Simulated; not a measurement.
# VPbO3, PBE0: a self-consistent calculation at fixed positions

Program: an electronic-structure code (development build), plane waves with its own PAW datasets. The cell matches entry 4000425 of the Crystallography Open Database, at 1.032 times its volume per atom.

## Input

Lengths are in Å, energies in eV and positions fractional. Keys for the starting density, mixing and convergence are left out.

```yaml
crystal:
  lattice:
    - [3.84025349, 0.0, 0.0]
    - [0.0, 3.84025349, 0.0]
    - [0.0, 0.0, 4.7197105]
  atoms:
    - { symbol: V, position: [0.0, 0.0, 0.0], spin: 2.0 }
    - { symbol: Pb, position: [0.5, 0.5, 0.5708] }
    - { symbol: O, position: [0.5, 0.0, 0.8806] }
    - { symbol: O, position: [0.0, 0.5, 0.8806] }
    - { symbol: O, position: [0.0, 0.0, 0.358] }
kpoints:
  mp_grid: { grid: [5, 5, 4], shift: [0, 0, 0] }
magnetization:
  spin_polarized: true
scf:
  occupations: { method: fermi_dirac }
hamiltonian:
  pseudopotentials: { kind: paw }
  xc: pbe0
basis:
  ecutwfc: 420
```

## Result

- Free energy: -16522.5064 eV per cell, -3304.5013 eV per atom (its zero depends on the PAW datasets)
- Energy extrapolated to zero smearing: -16522.5064 eV per cell
- Valence electrons: 45
- k-points at the start of the run: 18
- Spin: collinear
- Total spin moment of the cell: about 1.0 μB

Electrons near each atom are the smooth valence density's integral over a sphere (radii in Å: V 1.40, Pb 1.40, O 0.95). The spheres may overlap, only waves up to 11 Å⁻¹ are summed, and the values aren't ionic charges. The spin moments are the program's own, from other spheres that don't overlap.

| Atom | Electrons | Spin moment, μB |
|---|---|---|
| V 1 | 13.16 | 0.75 |
| Pb 2 | 11.86 | 0.00 |
| O 3 | 5.73 | 0.01 |
| O 4 | 5.73 | 0.01 |
| O 5 | 5.70 | -0.09 |

Long-wave Fourier components of the smooth valence density, as its integral over the cell times exp(-iG·r), in electrons:

| h k l | d, Å | Re | Im |
|---|---|---|---|
| 0 0 1 | 4.720 | 5.54 | 7.58 |
| 0 1 0 | 3.840 | 5.24 | 0.00 |
| 1 0 0 | 3.840 | 5.24 | 0.00 |
| 0 1 1 | 2.979 | 12.0 | -6.68 |
| 0 1 -1 | 2.979 | 12.0 | 6.68 |
| 1 0 1 | 2.979 | 12.0 | -6.68 |
| 1 0 -1 | 2.979 | 12.0 | 6.68 |
| 1 1 0 | 2.716 | 9.97 | 0.00 |
| 1 -1 0 | 2.716 | 9.97 | 0.00 |
| 0 0 2 | 2.360 | 10.1 | 6.75 |
| 1 1 1 | 2.354 | -6.10 | -5.62 |
| 1 1 -1 | 2.354 | -6.10 | 5.62 |
| 1 -1 1 | 2.354 | -6.10 | -5.62 |
| 1 -1 -1 | 2.354 | -6.10 | 5.62 |

This state isn't known to be the ground state. A hybrid can settle in a wrong state on a partly filled d or f shell, so these values are doubtful.
